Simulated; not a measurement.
# Sb2Li6, PBE0: a self-consistent calculation at fixed positions

Program: an electronic-structure code (development build), plane waves with its own PAW datasets. The cell is a known structure type with other elements put in, then strained and with its atoms displaced. It was generated, and needn't be a real material.

## Input

Lengths are in Å, energies in eV and positions fractional. Keys for the starting density, mixing and convergence are left out.

```yaml
crystal:
  lattice:
    - [2.326563, 4.091159, 0.011113]
    - [-2.379094, 4.121487, -0.043285]
    - [0.096842, -0.033068, 8.370246]
  atoms:
    - { symbol: Sb, position: [0.325524, 0.328137, 0.24984] }
    - { symbol: Sb, position: [0.663878, 0.670738, 0.752969] }
    - { symbol: Li, position: [0.003519, 0.99861, 0.249298] }
    - { symbol: Li, position: [0.002625, 0.004472, 0.753028] }
    - { symbol: Li, position: [0.328485, 0.334627, 0.598642] }
    - { symbol: Li, position: [0.666284, 0.669959, 0.091696] }
    - { symbol: Li, position: [0.331418, 0.343202, 0.901949] }
    - { symbol: Li, position: [0.68297, 0.660566, 0.401678] }
kpoints:
  mp_grid: { grid: [3, 3, 1], shift: [0, 0, 0] }
magnetization:
  spin_polarized: false
scf:
  occupations: { method: fermi_dirac }
hamiltonian:
  pseudopotentials: { kind: paw }
  xc: pbe0
basis:
  ecutwfc: 420
```

## Result

The hybrid ran on the mesh above. Its free energy and density were then corrected to a 5×5×2 mesh, by adding the change that a PBE run showed between the two meshes.

- Free energy: -14210.2655 eV per cell, -1776.2832 eV per atom (its zero depends on the PAW datasets)
- Valence electrons: 48
- k-points at the start of the run: 5
- Spin: not polarised

Electrons near each atom are the smooth valence density's integral over a sphere (radii in Å: Sb 1.40, Li 1.40). The spheres may overlap, only waves up to 11 Å⁻¹ are summed, and the values aren't ionic charges.

| Atom | Electrons |
|---|---|
| Sb 1 | 13.23 |
| Sb 2 | 13.23 |
| Li 3 | 2.71 |
| Li 4 | 2.71 |
| Li 5 | 2.57 |
| Li 6 | 2.59 |
| Li 7 | 2.59 |
| Li 8 | 2.58 |

Long-wave Fourier components of the smooth valence density, as its integral over the cell times exp(-iG·r), in electrons:

| h k l | d, Å | Re | Im |
|---|---|---|---|
| 0 0 1 | 8.368 | 0.41 | 0.08 |
| 0 0 2 | 4.184 | -24.0 | 0.53 |
| 1 1 0 | 4.106 | -12.2 | -0.46 |
| 0 1 0 | 4.105 | -10.8 | -0.02 |
| 1 0 0 | 4.060 | -10.5 | -0.40 |
| 0 1 -1 | 3.721 | 14.4 | 0.45 |
| 1 1 -1 | 3.697 | -13.6 | -0.91 |
| 1 0 1 | 3.676 | -14.4 | -0.58 |
| 1 1 1 | 3.675 | 13.7 | 0.54 |
| 0 1 1 | 3.651 | -14.3 | 0.14 |
| 1 0 -1 | 3.630 | 13.7 | 0.83 |
| 0 1 -2 | 2.966 | 3.70 | 0.50 |
| 1 1 -2 | 2.942 | 4.18 | 0.45 |
| 1 0 2 | 2.938 | 3.17 | 0.50 |

This state isn't known to be the ground state.
